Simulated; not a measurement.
# Hf2Tl2In8, r2SCAN: a self-consistent calculation at fixed positions

Program: an electronic-structure code (development build), plane waves with its own PAW datasets. The cell is a known structure type with other elements put in, then strained and with its atoms displaced. It was generated, and needn't be a real material.

## Input

Lengths are in Å, energies in eV and positions fractional. Keys for the starting density, mixing and convergence are left out.

```yaml
crystal:
  lattice:
    - [4.505694, -0.042814, 0.037815]
    - [2.332033, -8.139698, -0.065039]
    - [-0.061927, -0.074329, -7.351876]
  atoms:
    - { symbol: Hf, position: [0.392611, 0.28461, 0.752259] }
    - { symbol: Hf, position: [0.601504, 0.705088, 0.257214] }
    - { symbol: Tl, position: [0.676881, 0.573045, 0.685336] }
    - { symbol: Tl, position: [0.292837, 0.456596, 0.259214] }
    - { symbol: In, position: [0.215125, 0.613983, 0.982509] }
    - { symbol: In, position: [0.781068, 0.359975, 0.430211] }
    - { symbol: In, position: [0.819247, 0.363028, 0.02942] }
    - { symbol: In, position: [0.166289, 0.632398, 0.535385] }
    - { symbol: In, position: [0.524362, 0.892727, 0.771461] }
    - { symbol: In, position: [0.515045, 0.071026, 0.282486] }
    - { symbol: In, position: [0.034602, 0.997147, 0.023388] }
    - { symbol: In, position: [0.000216, 0.999425, 0.52] }
kpoints:
  mp_grid: { grid: [4, 3, 3], shift: [0.0, 0.0, 0.0] }
magnetization:
  spin_polarized: false
scf:
  occupations: { method: fermi_dirac }
  lower_state_search: "off"
hamiltonian:
  pseudopotentials: { kind: paw }
  xc: r2scan
basis:
  ecutwfc: 500
```

## Result

- Free energy: -99268.3422 eV per cell, -8272.3619 eV per atom (its zero depends on the PAW datasets)
- Energy extrapolated to zero smearing: -99268.2244 eV per cell
- Valence electrons: 182
- k-points at the start of the run: 19
- Spin: not polarised

Electrons near each atom are the smooth valence density's integral over a sphere (radii in Å: Hf 1.40, Tl 1.40, In 1.40). The spheres may overlap, only waves up to 11 Å⁻¹ are summed, and the values aren't ionic charges.

| Atom | Electrons |
|---|---|
| Hf 1 | 23.75 |
| Hf 2 | 23.91 |
| Tl 3 | 11.81 |
| Tl 4 | 11.96 |
| In 5 | 11.79 |
| In 6 | 11.86 |
| In 7 | 11.63 |
| In 8 | 11.94 |
| In 9 | 11.55 |
| In 10 | 11.55 |
| In 11 | 11.47 |
| In 12 | 11.53 |

Long-wave Fourier components of the smooth valence density, as its integral over the cell times exp(-iG·r), in electrons:

| h k l | d, Å | Re | Im |
|---|---|---|---|
| 0 1 0 | 8.116 | -22.4 | 2.63 |
| 0 0 1 | 7.350 | -5.63 | -4.25 |
| 0 1 1 | 5.505 | 19.8 | 0.92 |
| 0 1 -1 | 5.393 | -15.9 | -5.35 |
| 1 1 0 | 4.362 | 3.79 | -1.20 |
| 1 0 0 | 4.319 | -26.9 | -0.44 |
| 0 2 0 | 4.058 | 1.61 | -2.70 |
| 1 1 -1 | 3.770 | 19.0 | 2.57 |
| 1 0 -1 | 3.760 | -13.7 | -5.09 |
| 1 1 1 | 3.733 | -17.7 | -5.76 |
| 1 0 1 | 3.688 | 17.9 | -7.32 |
| 0 0 2 | 3.675 | -21.8 | 0.09 |
| 0 2 1 | 3.584 | -15.8 | -0.03 |
| 0 2 -1 | 3.522 | 14.5 | 12.4 |

This state isn't known to be the ground state.
